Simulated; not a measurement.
# S4Fe2K2, PBE: a self-consistent calculation at fixed positions

Program: an electronic-structure code (development build), plane waves with its own PAW datasets. The cell is a slab in vacuum. It was generated, and needn't be a real material.

## Input

Lengths are in Å, energies in eV and positions fractional. Keys for the starting density, mixing and convergence are left out.

```yaml
crystal:
  lattice:
    - [6.585791, 0.0, 0.0]
    - [-2.799834, -5.871121, 0.0]
    - [0.0, 0.0, 20.82465592]
  atoms:
    - { symbol: S, position: [0.353043, 0.565058, 0.59182999], spin: 0.6 }
    - { symbol: S, position: [0.859591, 0.080829, 0.52714897], spin: 0.6 }
    - { symbol: S, position: [0.96886, 0.729647, 0.40817001], spin: 0.6 }
    - { symbol: S, position: [0.437888, 0.204443, 0.47637019], spin: 0.6 }
    - { symbol: Fe, position: [0.225597, 0.209015, 0.5553518], spin: -1.0 }
    - { symbol: Fe, position: [0.074289, 0.080529, 0.44331958], spin: 1.0 }
    - { symbol: K, position: [0.835003, 0.56381, 0.55944431], spin: 0.6 }
    - { symbol: K, position: [0.405095, 0.725201, 0.43954824], spin: 0.6 }
kpoints:
  mp_grid: { grid: [3, 3, 1], shift: [0.5, 0.5, 0.0] }
magnetization:
  spin_polarized: true
scf:
  occupations: { method: fermi_dirac }
  lower_state_search: "off"
hamiltonian:
  pseudopotentials: { kind: paw }
  xc: pbe
efield:
  axis: 3
  dipole_correction: true
basis:
  ecutwfc: 420
```

## Result

- Free energy: -15647.9275 eV per cell, -1955.9909 eV per atom (its zero depends on the PAW datasets)
- Valence electrons: 74
- Spin: collinear
- Total spin moment of the cell: about 0.0 μB

Electrons near each atom are the smooth valence density's integral over a sphere (radii in Å: S 1.32, Fe 1.40, K 1.40). The spheres may overlap, only waves up to 11 Å⁻¹ are summed, and the values aren't ionic charges. The spin moments are the program's own, from other spheres that don't overlap.

| Atom | Electrons | Spin moment, μB |
|---|---|---|
| S 1 | 5.20 | -0.25 |
| S 2 | 5.32 | 0.00 |
| S 3 | 5.23 | 0.25 |
| S 4 | 5.38 | -0.01 |
| Fe 5 | 15.65 | -2.88 |
| Fe 6 | 15.58 | 2.93 |
| K 7 | 7.82 | 0.00 |
| K 8 | 7.83 | 0.00 |

Long-wave Fourier components of the smooth valence density, as its integral over the cell times exp(-iG·r), in electrons:

| h k l | d, Å | Re | Im |
|---|---|---|---|
| 0 0 1 | 20.825 | -67.8 | -0.04 |
| 0 0 2 | 10.412 | 51.1 | 0.03 |
| 0 0 3 | 6.942 | -28.9 | 0.06 |
| 1 0 0 | 5.944 | 13.1 | -19.5 |
| 0 1 0 | 5.871 | 8.64 | -10.7 |
| 1 0 1 | 5.716 | -11.4 | 14.6 |
| 1 0 -1 | 5.716 | -12.5 | 21.1 |
| 0 1 1 | 5.651 | -3.65 | 4.37 |
| 0 1 -1 | 5.651 | -14.2 | 18.0 |
| 1 -1 0 | 5.535 | 27.0 | -1.75 |
| 1 -1 1 | 5.349 | -26.4 | 2.81 |
| 1 -1 -1 | 5.349 | -23.9 | 0.47 |
| 0 0 4 | 5.206 | 6.86 | -0.24 |
| 1 0 2 | 5.162 | 8.39 | -8.27 |

This state isn't known to be the ground state.
